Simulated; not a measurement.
# TlS2Co2, PBE: a self-consistent calculation at fixed positions

Program: an electronic-structure code (development build), plane waves with its own PAW datasets. The cell is a known structure type with other elements put in, then strained and with its atoms displaced. It was generated, and needn't be a real material.

## Input

Lengths are in Å, energies in eV and positions fractional. Keys for the starting density, mixing and convergence are left out.

```yaml
crystal:
  lattice:
    - [0.083139, 3.773368, 0.003072]
    - [3.693442, 0.083139, 0.00112]
    - [1.886327, 1.922865, -6.45099]
  atoms:
    - { symbol: Tl, position: [0.966826, 0.99298, 0.983981] }
    - { symbol: S, position: [0.384736, 0.35931, 0.275523] }
    - { symbol: S, position: [0.647016, 0.636031, 0.715418] }
    - { symbol: Co, position: [0.731137, 0.237928, 0.515304] }
    - { symbol: Co, position: [0.250424, 0.783414, 0.482919] }
kpoints:
  mp_grid: { grid: [5, 5, 3], shift: [0.5, 0.0, 0.0] }
magnetization:
  spin_polarized: false
scf:
  occupations: { method: fermi_dirac }
  lower_state_search: "off"
hamiltonian:
  pseudopotentials: { kind: paw }
  xc: pbe
basis:
  ecutwfc: 420
```

## Result

- Free energy: -23501.5441 eV per cell, -4700.3088 eV per atom (its zero depends on the PAW datasets)
- Energy extrapolated to zero smearing: -23501.4276 eV per cell
- Valence electrons: 59
- k-points at the start of the run: 38
- Spin: not polarised

Electrons near each atom are the smooth valence density's integral over a sphere (radii in Å: Tl 1.40, S 1.32, Co 1.39). The spheres may overlap, only waves up to 11 Å⁻¹ are summed, and the values aren't ionic charges.

| Atom | Electrons |
|---|---|
| Tl 1 | 11.19 |
| S 2 | 5.40 |
| S 3 | 5.45 |
| Co 4 | 16.85 |
| Co 5 | 16.83 |

Long-wave Fourier components of the smooth valence density, as the integral over the cell of the density times exp(-iG·r), in electrons:

| h k l | d, Å | Re | Im |
|---|---|---|---|
| 0 0 1 | 6.453 | -22.3 | 0.88 |
| 1 0 0 | 3.621 | 1.81 | 2.05 |
| 1 0 1 | 3.618 | 2.71 | 2.70 |
| 0 1 0 | 3.549 | 7.68 | 0.03 |
| 0 1 1 | 3.548 | 2.71 | 1.06 |
| 0 0 2 | 3.227 | 27.4 | 1.45 |
| 1 0 -1 | 2.838 | 14.3 | 0.40 |
| 1 0 2 | 2.833 | 13.6 | 2.63 |
| 0 1 -1 | 2.802 | 4.40 | 0.02 |
| 0 1 2 | 2.800 | 8.69 | 1.92 |
| 1 1 1 | 2.698 | -13.7 | 1.95 |
| 1 -1 0 | 2.581 | -13.3 | -2.39 |
| 1 1 0 | 2.491 | 27.1 | 1.21 |
| 1 1 2 | 2.488 | 26.7 | 2.48 |

This state isn't known to be the ground state. Spin polarisation was switched off, and a magnetic state may lie much lower.
